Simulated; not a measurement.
# SnTlF6, PBE: a self-consistent calculation at fixed positions

Program: an electronic-structure code (development build), plane waves with its own PAW datasets. The cell is a known structure type with other elements put in, then strained and with its atoms displaced. It was generated, and needn't be a real material.

## Input

Lengths are in Å, energies in eV and positions fractional. Keys for the starting density, mixing and convergence are left out.

```yaml
crystal:
  lattice:
    - [2.919659, 4.954915, 0.006451]
    - [-3.002127, 5.002529, -0.000777]
    - [0.033785, -3.316295, 5.031278]
  atoms:
    - { symbol: Sn, position: [0.025774, 0.993292, 0.026186] }
    - { symbol: Tl, position: [0.48872, 0.513882, 0.486911] }
    - { symbol: F, position: [0.389622, 0.840212, 0.227341] }
    - { symbol: F, position: [0.993736, 0.410931, 0.241593] }
    - { symbol: F, position: [0.786324, 0.039788, 0.248422] }
    - { symbol: F, position: [0.590897, 0.171696, 0.739609] }
    - { symbol: F, position: [0.997578, 0.563531, 0.768043] }
    - { symbol: F, position: [0.189541, 0.973204, 0.761178] }
kpoints:
  mp_grid: { grid: [4, 4, 4], shift: [0.5, 0.5, 0.5] }
magnetization:
  spin_polarized: false
scf:
  occupations: { method: fermi_dirac }
  lower_state_search: "off"
hamiltonian:
  pseudopotentials: { kind: paw }
  xc: pbe
basis:
  ecutwfc: 420
```

## Result

- Free energy: -22317.1870 eV per cell, -2789.6484 eV per atom (its zero depends on the PAW datasets)
- Energy extrapolated to zero smearing: -22317.1277 eV per cell
- Valence electrons: 69
- k-points at the start of the run: 32
- Spin: not polarised

Electrons near each atom are the smooth valence density's integral over a sphere (radii in Å: Sn 1.40, Tl 1.40, F 0.96). The spheres may overlap, only waves up to 11 Å⁻¹ are summed, and the values aren't ionic charges.

| Atom | Electrons |
|---|---|
| Sn 1 | 12.24 |
| Tl 2 | 10.89 |
| F 3 | 6.71 |
| F 4 | 6.61 |
| F 5 | 6.59 |
| F 6 | 6.56 |
| F 7 | 6.57 |
| F 8 | 6.60 |

Long-wave Fourier components of the smooth valence density, as its integral over the cell times exp(-iG·r), in electrons:

| h k l | d, Å | Re | Im |
|---|---|---|---|
| 0 0 1 | 5.033 | 2.90 | -2.48 |
| 0 1 0 | 4.852 | 8.65 | -0.44 |
| 1 0 0 | 4.796 | 7.18 | -2.32 |
| 1 1 -1 | 4.726 | 7.88 | 0.35 |
| 0 1 -1 | 4.244 | 16.0 | 2.47 |
| 1 0 -1 | 4.194 | 14.9 | -1.55 |
| 1 1 0 | 4.158 | 15.0 | -2.22 |
| 0 1 1 | 3.037 | 16.9 | -0.54 |
| 1 0 1 | 3.028 | 19.3 | -2.16 |
| 1 1 -2 | 3.006 | 18.4 | 1.63 |
| 1 -1 0 | 2.961 | -4.12 | -0.87 |
| 1 2 -1 | 2.915 | 3.27 | -3.13 |
| 2 1 -1 | 2.875 | 2.41 | -1.39 |
| 0 1 -2 | 2.604 | -4.85 | 6.62 |

This state isn't known to be the ground state.
